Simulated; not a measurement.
# Rb2Sb2Ca, r2SCAN: a self-consistent calculation at fixed positions

Program: an electronic-structure code (development build), plane waves with its own PAW datasets. The cell is a known structure type with other elements put in, then strained and with its atoms displaced. It was generated, and needn't be a real material.

## Input

Lengths are in Å, energies in eV and positions fractional. Keys for the starting density, mixing and convergence are left out.

```yaml
crystal:
  lattice:
    - [2.403581, 4.175651, -0.159307]
    - [-2.410313, 4.179538, -0.094832]
    - [-0.105361, -0.239769, 8.230612]
  atoms:
    - { symbol: Rb, position: [0.34329, 0.34409, 0.623289] }
    - { symbol: Rb, position: [0.650582, 0.686752, 0.37329] }
    - { symbol: Sb, position: [0.32446, 0.363253, 0.242979] }
    - { symbol: Sb, position: [0.688028, 0.654614, 0.767551] }
    - { symbol: Ca, position: [0.01876, 0.973899, 0.003992] }
kpoints:
  mp_grid: { grid: [4, 4, 3], shift: [0.0, 0.0, 0.5] }
magnetization:
  spin_polarized: false
scf:
  occupations: { method: gaussian, width: 0.2277 }
  lower_state_search: "off"
hamiltonian:
  pseudopotentials: { kind: paw }
  xc: r2scan
basis:
  ecutwfc: 500
```

## Result

- Free energy: -21375.0267 eV per cell, -4275.0053 eV per atom (its zero depends on the PAW datasets)
- Energy extrapolated to zero smearing: -21374.9319 eV per cell
- Valence electrons: 58
- k-points at the start of the run: 26
- Spin: not polarised

Electrons near each atom are the smooth valence density's integral over a sphere (radii in Å: Rb 1.40, Sb 1.40, Ca 1.40). The spheres may overlap, only waves up to 11 Å⁻¹ are summed, and the values aren't ionic charges.

| Atom | Electrons |
|---|---|
| Rb 1 | 7.63 |
| Rb 2 | 7.64 |
| Sb 3 | 13.26 |
| Sb 4 | 13.23 |
| Ca 5 | 8.31 |

Long-wave Fourier components of the smooth valence density, as its integral over the cell times exp(-iG·r), in electrons:

| h k l | d, Å | Re | Im |
|---|---|---|---|
| 0 0 1 | 8.217 | -0.03 | -0.41 |
| 0 1 0 | 4.174 | -12.3 | 2.44 |
| 1 1 0 | 4.172 | -8.75 | 1.75 |
| 1 0 0 | 4.164 | -8.96 | -0.58 |
| 0 0 2 | 4.109 | -15.1 | 1.12 |
| 1 1 -1 | 3.813 | -2.77 | 0.80 |
| 1 0 -1 | 3.795 | 23.3 | -0.74 |
| 0 1 -1 | 3.732 | 19.0 | 1.19 |
| 0 1 1 | 3.711 | -1.05 | 1.61 |
| 1 0 1 | 3.638 | -2.93 | 0.79 |
| 1 1 1 | 3.634 | 20.6 | -1.89 |
| 1 1 -2 | 3.019 | 3.91 | 1.11 |
| 1 0 -2 | 3.005 | 22.1 | -0.13 |
| 0 1 -2 | 2.938 | 24.9 | 0.43 |

This state isn't known to be the ground state.
